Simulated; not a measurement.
# COH4, a composed functional: a self-consistent calculation at fixed positions

Program: an electronic-structure code (development build), plane waves with its own PAW datasets. The system is an isolated atom, molecule or cluster in a periodic box.

## Input

Lengths are in Å, energies in eV and positions fractional. Keys for the starting density, mixing and convergence are left out.

```yaml
crystal:
  lattice:
    - [9.545685, 0.0, 0.0]
    - [0.0, 9.751062, 0.0]
    - [0.0, 0.0, 9.640496]
  atoms:
    - { symbol: C, position: [0.490754904, 0.508381599, 0.534174647] }
    - { symbol: O, position: [0.398007812, 0.485859718, 0.418870748] }
    - { symbol: H, position: [0.487149885, 0.431674136, 0.605906461] }
    - { symbol: H, position: [0.601992188, 0.524392679, 0.496090405] }
    - { symbol: H, position: [0.460712897, 0.610375054, 0.586637681] }
    - { symbol: H, position: [0.421643019, 0.389624946, 0.394093539] }
kpoints:
  mp_grid: { grid: [1, 1, 1], shift: [0, 0, 0] }
magnetization:
  spin_polarized: false
scf:
  occupations: { method: fermi_dirac, width: 0.0928 }
hamiltonian:
  pseudopotentials: { kind: paw }
  xc:
    exchange: pbe
    correlation: pbe
    exx: [{ coeff: 0.171, omega: 0.539 }, { coeff: 0.088 }]
basis:
  ecutwfc: 420
```

## Result

- Free energy: -881.6076 eV per cell, -146.9346 eV per atom (its zero depends on the PAW datasets)
- Valence electrons: 14
- k-points at the start of the run: 1
- Spin: not polarised

Electrons near each atom are the smooth valence density's integral over a sphere (radii in Å: C 1.06, O 0.95, H 0.66). The spheres may overlap, only waves up to 11 Å⁻¹ are summed, and the values aren't ionic charges.

| Atom | Electrons |
|---|---|
| C 1 | 4.70 |
| O 2 | 5.92 |
| H 3 | 0.98 |
| H 4 | 0.84 |
| H 5 | 0.81 |
| H 6 | 1.00 |

Long-wave Fourier components of the smooth valence density, as its integral over the cell times exp(-iG·r), in electrons:

| h k l | d, Å | Re | Im |
|---|---|---|---|
| 0 1 0 | 9.751 | -13.0 | -0.43 |
| 0 0 1 | 9.640 | -12.0 | -1.63 |
| 1 0 0 | 9.546 | -11.8 | -3.98 |
| 0 1 1 | 6.856 | 10.6 | 1.93 |
| 0 1 -1 | 6.856 | 11.8 | -1.35 |
| 1 1 0 | 6.821 | 10.5 | 4.02 |
| 1 -1 0 | 6.821 | 11.4 | 3.41 |
| 1 0 1 | 6.783 | 8.45 | 4.22 |
| 1 0 -1 | 6.783 | 11.9 | 2.29 |
| 1 1 1 | 5.568 | -6.88 | -3.92 |
| 1 1 -1 | 5.568 | -11.2 | -2.54 |
| 1 -1 1 | 5.568 | -8.68 | -4.17 |
| 1 -1 -1 | 5.568 | -11.0 | -1.54 |
| 0 2 0 | 4.875 | 10.3 | 0.82 |

This state isn't known to be the ground state.
